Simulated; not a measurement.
# Cr2O4H2, r2SCAN: a self-consistent calculation at fixed positions

Program: an electronic-structure code (development build), plane waves with its own PAW datasets. The cell is a slab in vacuum. It was generated, and needn't be a real material.

## Input

Lengths are in Å, energies in eV and positions fractional. Keys for the starting density, mixing and convergence are left out.

```yaml
crystal:
  lattice:
    - [2.982911, 0.0, 0.0]
    - [1.483318, 4.546409, 0.0]
    - [0.0, 0.0, 12.531768]
  atoms:
    - { symbol: Cr, position: [0.654383, 0.913338, 0.160757], spin: 3.0 }
    - { symbol: Cr, position: [0.185513, 0.815384, 0.370435], spin: 3.0 }
    - { symbol: O, position: [0.206994, 0.795052, 0.076924], spin: 0.0 }
    - { symbol: O, position: [0.770374, 0.666995, 0.279739], spin: 0.0 }
    - { symbol: O, position: [0.477375, 0.246527, 0.043788], spin: 0.0 }
    - { symbol: O, position: [0.025634, 0.158597, 0.244859], spin: 0.0 }
    - { symbol: H, position: [0.399762, 0.450382, 0.052152], spin: 0.0 }
    - { symbol: H, position: [0.911314, 0.348043, 0.258216], spin: 0.0 }
kpoints:
  mp_grid: { grid: [6, 4, 1], shift: [0.0, 0.0, 0.0] }
magnetization:
  spin_polarized: true
scf:
  occupations: { method: fermi_dirac, width: 0.0119 }
hamiltonian:
  pseudopotentials: { kind: paw }
  xc: r2scan
basis:
  ecutwfc: 500
```

## Result

- Free energy: -9068.8610 eV per cell, -1133.6076 eV per atom (its zero depends on the PAW datasets)
- Energy extrapolated to zero smearing: -9068.8600 eV per cell
- Valence electrons: 54
- k-points at the start of the run: 14
- Spin: collinear
- Total spin moment of the cell: about 6.0 μB

Electrons near each atom are the smooth valence density's integral over a sphere (radii in Å: Cr 1.40, O 0.95, H 0.66). The spheres may overlap, only waves up to 11 Å⁻¹ are summed, and the values aren't ionic charges. The spin moments are the program's own, from other spheres that don't overlap.

| Atom | Electrons | Spin moment, μB |
|---|---|---|
| Cr 1 | 14.03 | 2.05 |
| Cr 2 | 13.17 | 3.03 |
| O 3 | 5.60 | -0.31 |
| O 4 | 5.80 | -0.03 |
| O 5 | 5.70 | -0.20 |
| O 6 | 5.97 | 0.00 |
| H 7 | 1.16 | 0.00 |
| H 8 | 1.36 | 0.00 |

Long-wave Fourier components of the smooth valence density, as its integral over the cell times exp(-iG·r), in electrons:

| h k l | d, Å | Re | Im |
|---|---|---|---|
| 0 0 1 | 12.532 | 8.91 | -38.6 |
| 0 0 2 | 6.266 | -9.18 | -4.98 |
| 0 1 0 | 4.546 | 15.0 | 15.3 |
| 0 1 1 | 4.274 | 15.9 | -17.4 |
| 0 1 -1 | 4.274 | -9.20 | 5.83 |
| 0 0 3 | 4.177 | 4.58 | -7.36 |
| 0 1 2 | 3.680 | -9.02 | -9.59 |
| 0 1 -2 | 3.680 | 1.69 | 1.78 |
| 0 0 4 | 3.133 | -6.34 | -5.21 |
| 0 1 3 | 3.076 | 1.35 | -2.33 |
| 0 1 -3 | 3.076 | -14.5 | 5.60 |
| 1 0 0 | 2.836 | 0.32 | -2.06 |
| 1 1 0 | 2.833 | 2.45 | 2.05 |
| 1 0 1 | 2.766 | -6.62 | 1.33 |

This state isn't known to be the ground state.
